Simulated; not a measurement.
# Co3Se2Sn2F6CdTi, a composed functional: a self-consistent calculation at fixed positions

Program: an electronic-structure code (development build), plane waves with its own PAW datasets. The cell is a stack of two films. It was generated, and needn't be a real material.

## Input

Lengths are in Å, energies in eV and positions fractional. Keys for the starting density, mixing and convergence are left out.

```yaml
crystal:
  lattice:
    - [5.478707, -0.00177, -0.029494]
    - [-2.740249, 4.784411, -0.002261]
    - [-0.054377, -0.036204, 10.39764]
  atoms:
    - { symbol: Co, position: [0.114554, 0.144421, 0.050026], spin: 3.0 }
    - { symbol: Co, position: [0.134312, 0.682551, 0.063451], spin: 3.0 }
    - { symbol: Co, position: [0.957107, 0.33469, 0.29409], spin: 3.0 }
    - { symbol: Se, position: [0.367709, 0.546714, 0.181495] }
    - { symbol: Se, position: [0.543167, 0.169636, 0.394757] }
    - { symbol: Sn, position: [0.954194, 0.897657, 0.316779] }
    - { symbol: Sn, position: [0.650143, 0.171481, 0.055359] }
    - { symbol: F, position: [0.681128, 0.941664, 0.7691] }
    - { symbol: F, position: [0.25329, 0.169846, 0.761143] }
    - { symbol: F, position: [0.070601, 0.578224, 0.774678] }
    - { symbol: F, position: [0.027405, 0.849968, 0.576144] }
    - { symbol: F, position: [0.343373, 0.609166, 0.576731] }
    - { symbol: F, position: [0.629038, 0.20788, 0.568986] }
    - { symbol: Cd, position: [0.332112, 0.875066, 0.665136] }
    - { symbol: Ti, position: [0.690068, 0.564234, 0.885764], spin: 1.0 }
kpoints:
  mp_grid: { grid: [4, 4, 2], shift: [0.5, 0.0, 0.5] }
magnetization:
  spin_polarized: true
scf:
  occupations: { method: fermi_dirac }
hamiltonian:
  pseudopotentials: { kind: paw }
  xc: { exchange: { slater: 0.63, rpbe: 0.37 }, correlation: pbe }
total_charge: 1
basis:
  ecutwfc: 420
```

## Result

- Free energy: -53149.7692 eV per cell, -3543.3179 eV per atom (its zero depends on the PAW datasets)
- Energy extrapolated to zero smearing: -53149.5527 eV per cell
- Valence electrons: 184
- k-points at the start of the run: 16
- Spin: collinear
- Total spin moment of the cell: about 4.1 μB

Electrons near each atom are the smooth valence density's integral over a sphere (radii in Å: Co 1.39, Se 1.40, Sn 1.40, F 0.96, Cd 1.40, Ti 1.40). The spheres may overlap, only waves up to 11 Å⁻¹ are summed, and the values aren't ionic charges. The spin moments are the program's own, from other spheres that don't overlap.

| Atom | Electrons | Spin moment, μB |
|---|---|---|
| Co 1 | 16.28 | 1.66 |
| Co 2 | 16.52 | 1.45 |
| Co 3 | 16.70 | 1.02 |
| Se 4 | 15.22 | 0.01 |
| Se 5 | 15.08 | 0.04 |
| Sn 6 | 12.01 | 0.01 |
| Sn 7 | 12.18 | -0.04 |
| F 8 | 6.59 | 0.06 |
| F 9 | 6.54 | 0.09 |
| F 10 | 6.64 | 0.04 |
| F 11 | 6.67 | 0.10 |
| F 12 | 6.72 | 0.15 |
| F 13 | 6.67 | 0.01 |
| Cd 14 | 20.10 | 0.17 |
| Ti 15 | 10.19 | -0.63 |

Long-wave Fourier components of the smooth valence density, as its integral over the cell times exp(-iG·r), in electrons:

| h k l | d, Å | Re | Im |
|---|---|---|---|
| 0 0 1 | 10.397 | 10.3 | -13.5 |
| 0 0 2 | 5.199 | -8.82 | -24.7 |
| 0 1 0 | 4.783 | 9.98 | -3.69 |
| 1 -1 0 | 4.755 | -28.5 | -4.41 |
| 1 0 0 | 4.753 | 7.40 | -22.3 |
| 0 1 -1 | 4.357 | 8.63 | -14.1 |
| 1 0 -1 | 4.344 | 8.88 | 13.1 |
| 0 1 1 | 4.334 | -40.9 | 11.4 |
| 1 -1 -1 | 4.334 | -1.66 | 13.5 |
| 1 -1 1 | 4.315 | 30.3 | 2.41 |
| 1 0 1 | 4.302 | 21.8 | -23.8 |
| 0 1 -2 | 3.532 | -13.3 | -3.43 |
| 1 0 -2 | 3.530 | 36.2 | -1.99 |
| 1 -1 -2 | 3.519 | -12.9 | -35.1 |

This state isn't known to be the ground state.
